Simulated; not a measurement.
# OH, a composed functional: a self-consistent calculation at fixed positions

Program: an electronic-structure code (development build), plane waves with its own PAW datasets. The cell is a known structure type with other elements put in, at an estimated volume. It was generated, and needn't be a real material.

## Input

Lengths are in Å, energies in eV and positions fractional. Keys for the starting density, mixing and convergence are left out.

```yaml
crystal:
  lattice:
    - [0.0, 1.903077, 1.903077]
    - [1.903077, 0.0, 1.903077]
    - [1.903077, 1.903077, 0.0]
  atoms:
    - { symbol: O, position: [0.5, 0.5, 0.5] }
    - { symbol: H, position: [0.0, 0.0, 0.0] }
kpoints:
  mp_grid: { grid: [5, 5, 5], shift: [0, 0, 0] }
magnetization:
  spin_polarized: false
scf:
  occupations: { method: fermi_dirac }
hamiltonian:
  pseudopotentials: { kind: paw }
  xc:
    exchange: pbe
    correlation: pbe
    exx: { coeff: 0.443, omega: 0.138 }
basis:
  ecutwfc: 420
```

## Result

The hybrid ran on the mesh above. Its free energy and density were then corrected to a 8×8×8 mesh, by adding the change that a PBE run showed between the two meshes.

- Free energy: -575.7533 eV per cell, -287.8766 eV per atom (its zero depends on the PAW datasets)
- Valence electrons: 7
- k-points at the start of the run: 10
- Spin: not polarised

Electrons near each atom are the smooth valence density's integral over a sphere (radii in Å: O 0.95, H 0.66). The spheres may overlap, only waves up to 11 Å⁻¹ are summed, and the values aren't ionic charges.

| Atom | Electrons |
|---|---|
| O 1 | 5.27 |
| H 2 | 0.28 |

Long-wave Fourier components of the smooth valence density, as its integral over the cell times exp(-iG·r), in electrons:

| h k l | d, Å | Re | Im |
|---|---|---|---|
| 0 0 1 | 2.197 | -3.02 | 0.00 |
| 0 1 0 | 2.197 | -3.02 | 0.00 |
| 1 0 0 | 2.197 | -3.02 | 0.00 |
| 1 1 1 | 2.197 | -3.02 | 0.00 |
| 0 1 1 | 1.903 | 2.81 | 0.00 |
| 1 0 1 | 1.903 | 2.81 | 0.00 |
| 1 1 0 | 1.903 | 2.81 | 0.00 |
| 0 1 -1 | 1.346 | 1.38 | 0.00 |
| 1 0 -1 | 1.346 | 1.38 | 0.00 |
| 1 1 2 | 1.346 | 1.38 | 0.00 |
| 1 2 1 | 1.346 | 1.38 | 0.00 |
| 1 -1 0 | 1.346 | 1.38 | 0.00 |
| 2 1 1 | 1.346 | 1.38 | 0.00 |
| 0 1 2 | 1.148 | -0.80 | 0.00 |

A later search on this cell and these settings reached a state 60 meV per atom lower, so the state above isn't the ground state.
